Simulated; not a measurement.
# Co6Ge6Y, r2SCAN: a self-consistent calculation at fixed positions

Program: an electronic-structure code (development build), plane waves with its own PAW datasets. The cell is a known structure type with other elements put in, at an estimated volume. It was generated, and needn't be a real material.

## Input

Lengths are in Å, energies in eV and positions fractional. Keys for the starting density, mixing and convergence are left out.

```yaml
crystal:
  lattice:
    - [5.245805, 0.0, 0.0]
    - [-2.622902, 4.543004, 0.0]
    - [0.0, 0.0, 8.031859]
  atoms:
    - { symbol: Co, position: [0.5, 0.0, 0.2498] }
    - { symbol: Co, position: [0.5, 0.5, 0.2498] }
    - { symbol: Co, position: [0.0, 0.5, 0.2498] }
    - { symbol: Co, position: [0.0, 0.5, 0.7502] }
    - { symbol: Co, position: [0.5, 0.5, 0.7502] }
    - { symbol: Co, position: [0.5, 0.0, 0.7502] }
    - { symbol: Ge, position: [0.0, 0.0, 0.3343] }
    - { symbol: Ge, position: [0.0, 0.0, 0.6657] }
    - { symbol: Ge, position: [0.3333, 0.6667, 0.5] }
    - { symbol: Ge, position: [0.6666, 0.3333, 0.5] }
    - { symbol: "Y", position: [0.0, 0.0, 0.0] }
    - { symbol: Ge, position: [0.3333, 0.6667, 0.0] }
    - { symbol: Ge, position: [0.6666, 0.3333, 0.0] }
kpoints:
  mp_grid: { grid: [4, 4, 3], shift: [0.0, 0.0, 0.5] }
magnetization:
  spin_polarized: false
scf:
  occupations: { method: fermi_dirac }
  lower_state_search: "off"
hamiltonian:
  pseudopotentials: { kind: paw }
  xc: r2scan
basis:
  ecutwfc: 500
```

## Result

- Free energy: -60467.9613 eV per cell, -4651.3816 eV per atom (its zero depends on the PAW datasets)
- Energy extrapolated to zero smearing: -60467.8393 eV per cell
- Valence electrons: 197
- k-points at the start of the run: 14
- Spin: not polarised

Electrons near each atom are the smooth valence density's integral over a sphere (radii in Å: Co 1.39, Ge 1.40, Y 1.40). The spheres may overlap, only waves up to 11 Å⁻¹ are summed, and the values aren't ionic charges.

| Atom | Electrons |
|---|---|
| Co 1 | 16.80 |
| Co 2 | 16.80 |
| Co 3 | 16.80 |
| Co 4 | 16.80 |
| Co 5 | 16.80 |
| Co 6 | 16.80 |
| Ge 7 | 12.98 |
| Ge 8 | 12.98 |
| Ge 9 | 13.00 |
| Ge 10 | 13.00 |
| Y 11 | 9.06 |
| Ge 12 | 13.18 |
| Ge 13 | 13.18 |

Long-wave Fourier components of the smooth valence density, as its integral over the cell times exp(-iG·r), in electrons:

| h k l | d, Å | Re | Im |
|---|---|---|---|
| 0 0 1 | 8.032 | -3.45 | 0.00 |
| 0 1 0 | 4.543 | -21.9 | 0.00 |
| 1 0 0 | 4.543 | -21.9 | -0.01 |
| 1 -1 0 | 4.543 | -21.9 | -0.01 |
| 0 0 2 | 4.016 | -45.2 | 0.00 |
| 0 1 1 | 3.954 | -4.37 | 0.00 |
| 0 1 -1 | 3.954 | -4.37 | 0.00 |
| 1 0 1 | 3.954 | -4.37 | 0.00 |
| 1 0 -1 | 3.954 | -4.37 | 0.00 |
| 1 -1 1 | 3.954 | -4.37 | 0.00 |
| 1 -1 -1 | 3.954 | -4.37 | 0.00 |
| 0 1 2 | 3.009 | 1.71 | 0.00 |
| 0 1 -2 | 3.009 | 1.71 | 0.00 |
| 1 0 2 | 3.009 | 1.70 | -0.01 |

This state isn't known to be the ground state.
